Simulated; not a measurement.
# Ni2CaS2, r2SCAN +U with spin-orbit coupling: a self-consistent calculation at fixed positions

Program: an electronic-structure code (development build), plane waves with its own PAW datasets. The cell is a known structure type with other elements put in, at an estimated volume. It was generated, and needn't be a real material.

## Input

Lengths are in Å, energies in eV and positions fractional. Keys for the starting density, mixing and convergence are left out.

```yaml
crystal:
  lattice:
    - [1.967141, 3.407189, 0.0]
    - [-1.967141, 3.407189, 0.0]
    - [0.0, 0.0, 6.513534]
  atoms:
    - { symbol: Ni, position: [0.3333, 0.3334, 0.37649], spin: 2, spin_axis: [0.0, 0.0, 1.0] }
    - { symbol: Ni, position: [0.6667, 0.6666, 0.62351], spin: -2, spin_axis: [0.0, 0.0, 1.0] }
    - { symbol: Ca, position: [0.0, 0.0, 0.0] }
    - { symbol: S, position: [0.3333, 0.3334, 0.7463] }
    - { symbol: S, position: [0.6667, 0.6666, 0.2537] }
kpoints:
  mp_grid: { grid: [5, 5, 3], shift: [0.0, 0.0, 0.0] }
magnetization:
  noncollinear: true
  spin_orbit: true
scf:
  occupations: { method: methfessel_paxton, width: 0.0393 }
hamiltonian:
  pseudopotentials: { kind: paw_fr }
  xc: r2scan
  hubbard:
    projectors: all-electron-ortho-atomic
    sites: [{ species: Ni, l: d, u_eff: 6.51 }]
basis:
  ecutwfc: 500
```

## Result

- Free energy: -15322.1037 eV per cell, -3064.4207 eV per atom (its zero depends on the PAW datasets)
- Energy extrapolated to zero smearing: -15322.1037 eV per cell
- Valence electrons: 58
- k-points at the start of the run: 40
- Spin: spinor wavefunctions
- Total spin moment of the cell: about (0.0, 0.0, 0.0) μB

Electrons near each atom are the smooth valence density's integral over a sphere (radii in Å: Ni 1.38, Ca 1.40, S 1.32). The spheres may overlap, only waves up to 11 Å⁻¹ are summed, and the values aren't ionic charges. The spin moments are the program's own, under a smooth weight round each atom that overlaps its neighbours', so an atom can show some of a neighbour's spin and they needn't add up to the total.

| Atom | Electrons | Spin moment (x, y, z), μB |
|---|---|---|
| Ni 1 | 17.51 | 0.00, 0.00, 0.93 |
| Ni 2 | 17.51 | 0.00, 0.00, -0.93 |
| Ca 3 | 8.48 | 0.00, 0.00, 0.00 |
| S 4 | 5.54 | 0.00, 0.00, -0.01 |
| S 5 | 5.54 | 0.00, 0.00, 0.01 |

Eigenvalues of the Hubbard occupation matrices (spin and orbital together):

- Ni 1 3d: 0.04 0.96 0.97 0.98 0.98 0.98 0.98 0.98 0.99 0.99
- Ni 2 3d: 0.04 0.96 0.97 0.98 0.98 0.98 0.98 0.98 0.99 0.99

Long-wave Fourier components of the smooth valence density, as its integral over the cell times exp(-iG·r), in electrons:

| h k l | d, Å | Re | Im |
|---|---|---|---|
| 0 0 1 | 6.513 | -15.7 | 0.00 |
| 1 0 0 | 3.407 | -11.5 | 0.00 |
| 1 1 0 | 3.407 | -11.5 | 0.00 |
| 0 1 0 | 3.407 | -11.5 | 0.00 |
| 0 0 2 | 3.257 | 0.40 | 0.00 |
| 1 0 1 | 3.019 | 3.49 | 0.00 |
| 1 0 -1 | 3.019 | 27.4 | 0.00 |
| 1 1 1 | 3.019 | 27.4 | 0.00 |
| 1 1 -1 | 3.019 | 3.49 | 0.00 |
| 0 1 1 | 3.019 | 3.43 | 0.00 |
| 0 1 -1 | 3.019 | 27.4 | 0.00 |
| 1 0 2 | 2.354 | 26.2 | 0.00 |
| 1 0 -2 | 2.354 | -14.9 | 0.00 |
| 1 1 2 | 2.354 | -14.9 | 0.00 |

This state isn't known to be the ground state.
